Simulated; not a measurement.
# BPd3Nd, PBE: a self-consistent calculation at fixed positions

Program: an electronic-structure code (development build), plane waves with its own PAW datasets. The cell matches entry 1511260 of the Crystallography Open Database, at 0.983 times its volume per atom.

## Input

Lengths are in Å, energies in eV and positions fractional. Keys for the starting density, mixing and convergence are left out.

```yaml
crystal:
  lattice:
    - [4.163024, 0.0, 0.0]
    - [0.0, 4.163024, 0.0]
    - [0.0, 0.0, 4.163024]
  atoms:
    - { symbol: B, position: [0.5, 0.5, 0.5] }
    - { symbol: Pd, position: [0.0, 0.5, 0.5] }
    - { symbol: Pd, position: [0.5, 0.0, 0.5] }
    - { symbol: Pd, position: [0.5, 0.5, 0.0] }
    - { symbol: Nd, position: [0.0, 0.0, 0.0] }
kpoints:
  mp_grid: { grid: [4, 4, 4], shift: [0.5, 0.5, 0.5] }
magnetization:
  spin_polarized: false
scf:
  occupations: { method: fermi_dirac }
  lower_state_search: "off"
hamiltonian:
  pseudopotentials: { kind: paw }
  xc: pbe
basis:
  ecutwfc: 420
```

## Result

- Free energy: -28405.7793 eV per cell, -5681.1559 eV per atom (its zero depends on the PAW datasets)
- Energy extrapolated to zero smearing: -28405.4620 eV per cell
- Valence electrons: 71
- k-points at the start of the run: 4
- Spin: not polarised

Electrons near each atom are the smooth valence density's integral over a sphere (radii in Å: B 1.15, Pd 1.40, Nd 1.40). The spheres may overlap, only waves up to 11 Å⁻¹ are summed, and the values aren't ionic charges.

| Atom | Electrons |
|---|---|
| B 1 | 3.42 |
| Pd 2 | 17.69 |
| Pd 3 | 17.69 |
| Pd 4 | 17.69 |
| Nd 5 | 11.71 |

Long-wave Fourier components of the smooth valence density, as its integral over the cell times exp(-iG·r), in electrons:

| h k l | d, Å | Re | Im |
|---|---|---|---|
| 0 0 1 | 4.163 | -7.09 | 0.00 |
| 0 1 0 | 4.163 | -7.09 | 0.00 |
| 1 0 0 | 4.163 | -7.09 | 0.00 |
| 0 1 1 | 2.944 | -3.77 | 0.00 |
| 0 1 -1 | 2.944 | -3.77 | 0.00 |
| 1 0 1 | 2.944 | -3.77 | 0.00 |
| 1 0 -1 | 2.944 | -3.77 | 0.00 |
| 1 1 0 | 2.944 | -3.77 | 0.00 |
| 1 -1 0 | 2.944 | -3.77 | 0.00 |
| 1 1 1 | 2.404 | 32.0 | 0.00 |
| 1 1 -1 | 2.404 | 32.0 | 0.00 |
| 1 -1 1 | 2.404 | 32.0 | 0.00 |
| 1 -1 -1 | 2.404 | 32.0 | 0.00 |
| 0 0 2 | 2.082 | 27.5 | 0.00 |

This state isn't known to be the ground state.
